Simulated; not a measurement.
# Te4SbSeLa2, r2SCAN: a self-consistent calculation at fixed positions

Program: an electronic-structure code (development build), plane waves with its own PAW datasets. The cell is a crystal's, with a point defect. It was generated, and needn't be a real material.

## Input

Lengths are in Å, energies in eV and positions fractional. Keys for the starting density, mixing and convergence are left out.

```yaml
crystal:
  lattice:
    - [4.25321, -0.026297, -0.061806]
    - [2.204357, -12.434547, -0.072886]
    - [0.061978, -0.014239, -4.263841]
  atoms:
    - { symbol: Te, position: [0.908383, 0.142392, 0.744322] }
    - { symbol: Te, position: [0.05994, 0.861213, 0.292829] }
    - { symbol: Te, position: [0.550536, 0.856624, 0.729844] }
    - { symbol: Te, position: [0.426392, 0.154753, 0.232558] }
    - { symbol: Sb, position: [0.304885, 0.402307, 0.735852] }
    - { symbol: Se, position: [0.710247, 0.587462, 0.246954] }
    - { symbol: La, position: [0.168417, 0.643604, 0.738239] }
    - { symbol: La, position: [0.823105, 0.346692, 0.257192] }
kpoints:
  mp_grid: { grid: [4, 2, 4], shift: [0.5, 0.0, 0.0] }
magnetization:
  spin_polarized: false
scf:
  occupations: { method: gaussian, width: 0.1017 }
  lower_state_search: "off"
hamiltonian:
  pseudopotentials: { kind: paw }
  xc: r2scan
basis:
  ecutwfc: 500
```

## Result

- Free energy: -52493.1452 eV per cell, -6561.6432 eV per atom (its zero depends on the PAW datasets)
- Energy extrapolated to zero smearing: -52493.1323 eV per cell
- Valence electrons: 117
- k-points at the start of the run: 16
- Spin: not polarised

Electrons near each atom are the smooth valence density's integral over a sphere (radii in Å: Te 1.40, Sb 1.40, Se 1.40, La 1.40). The spheres may overlap, only waves up to 11 Å⁻¹ are summed, and the values aren't ionic charges.

| Atom | Electrons |
|---|---|
| Te 1 | 14.09 |
| Te 2 | 14.11 |
| Te 3 | 14.12 |
| Te 4 | 14.14 |
| Sb 5 | 13.38 |
| Se 6 | 15.15 |
| La 7 | 8.20 |
| La 8 | 8.34 |

Long-wave Fourier components of the smooth valence density, as its integral over the cell times exp(-iG·r), in electrons:

| h k l | d, Å | Re | Im |
|---|---|---|---|
| 0 1 0 | 12.421 | 0.44 | -1.46 |
| 0 2 0 | 6.210 | -7.38 | -0.11 |
| 0 0 1 | 4.262 | -5.33 | -1.49 |
| 1 1 0 | 4.199 | -0.05 | -0.19 |
| 1 0 0 | 4.182 | -2.12 | 2.74 |
| 0 3 0 | 4.140 | -27.0 | 6.18 |
| 0 1 1 | 4.040 | 1.06 | -1.22 |
| 0 1 -1 | 4.024 | -3.88 | -6.09 |
| 1 2 0 | 3.801 | 10.8 | 1.01 |
| 1 -1 0 | 3.763 | 5.96 | -2.62 |
| 0 2 1 | 3.525 | -9.74 | -6.22 |
| 0 2 -1 | 3.504 | 10.7 | -5.13 |
| 1 3 0 | 3.250 | -10.6 | -1.65 |
| 1 -2 0 | 3.211 | -14.0 | 2.55 |

This state isn't known to be the ground state.
